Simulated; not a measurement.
# O4Mg2Cd2Bi2, r2SCANh: a self-consistent calculation at fixed positions

Program: an electronic-structure code (development build), plane waves with its own PAW datasets. The cell is a known structure type with other elements put in, then strained and with its atoms displaced. It was generated, and needn't be a real material.

## Input

Lengths are in Å, energies in eV and positions fractional. Keys for the starting density, mixing and convergence are left out.

```yaml
crystal:
  lattice:
    - [7.436755, -0.008015, -0.040314]
    - [-0.004373, 4.059865, -0.022873]
    - [-1.218496, -0.031526, 5.970441]
  atoms:
    - { symbol: O, position: [0.89039, 0.234673, 0.529673] }
    - { symbol: O, position: [0.138437, 0.733001, 0.466776] }
    - { symbol: O, position: [0.401891, 0.229809, 0.551847] }
    - { symbol: O, position: [0.618469, 0.754565, 0.461678] }
    - { symbol: Mg, position: [0.796361, 0.761495, 0.048932] }
    - { symbol: Mg, position: [0.154092, 0.245408, 0.958794] }
    - { symbol: Cd, position: [0.932367, 0.798872, 0.675119] }
    - { symbol: Cd, position: [0.10586, 0.226327, 0.319786] }
    - { symbol: Bi, position: [0.620459, 0.289218, 0.333061] }
    - { symbol: Bi, position: [0.404704, 0.709765, 0.688151] }
kpoints:
  mp_grid: { grid: [2, 3, 2], shift: [0, 0, 0] }
magnetization:
  spin_polarized: false
scf:
  occupations: { method: fermi_dirac }
hamiltonian:
  pseudopotentials: { kind: paw }
  xc: r2scanh
basis:
  ecutwfc: 500
```

## Result

The hybrid ran on the mesh above. Its free energy and density were then corrected to a 3×5×3 mesh, by adding the change that an r2SCAN run showed between the two meshes.

- Free energy: -47476.1537 eV per cell, -4747.6154 eV per atom (its zero depends on the PAW datasets)
- Valence electrons: 114
- k-points at the start of the run: 8
- Spin: not polarised

Electrons near each atom are the smooth valence density's integral over a sphere (radii in Å: O 0.95, Mg 1.40, Cd 1.40, Bi 1.40). The spheres may overlap, only waves up to 11 Å⁻¹ are summed, and the values aren't ionic charges.

| Atom | Electrons |
|---|---|
| O 1 | 5.75 |
| O 2 | 5.71 |
| O 3 | 5.74 |
| O 4 | 5.75 |
| Mg 5 | 8.86 |
| Mg 6 | 9.04 |
| Cd 7 | 19.04 |
| Cd 8 | 18.94 |
| Bi 9 | 12.94 |
| Bi 10 | 12.85 |

Long-wave Fourier components of the smooth valence density, as its integral over the cell times exp(-iG·r), in electrons:

| h k l | d, Å | Re | Im |
|---|---|---|---|
| 1 0 0 | 7.278 | 18.2 | -1.14 |
| 0 0 1 | 5.963 | -31.1 | 0.37 |
| 1 0 -1 | 5.162 | 1.02 | 0.62 |
| 1 0 1 | 4.209 | 3.23 | 1.16 |
| 0 1 0 | 4.060 | 3.66 | -0.54 |
| 2 0 0 | 3.639 | 10.7 | -7.20 |
| 1 -1 0 | 3.552 | 25.5 | 2.92 |
| 1 1 0 | 3.539 | -7.50 | -0.87 |
| 2 0 -1 | 3.436 | 21.9 | -10.2 |
| 0 1 -1 | 3.373 | 31.1 | -1.40 |
| 0 1 1 | 3.339 | -32.8 | 2.61 |
| 1 1 -1 | 3.201 | -1.21 | -7.84 |
| 1 -1 -1 | 3.181 | 4.62 | 3.06 |
| 1 0 -2 | 2.982 | -10.6 | 3.88 |

This state isn't known to be the ground state.
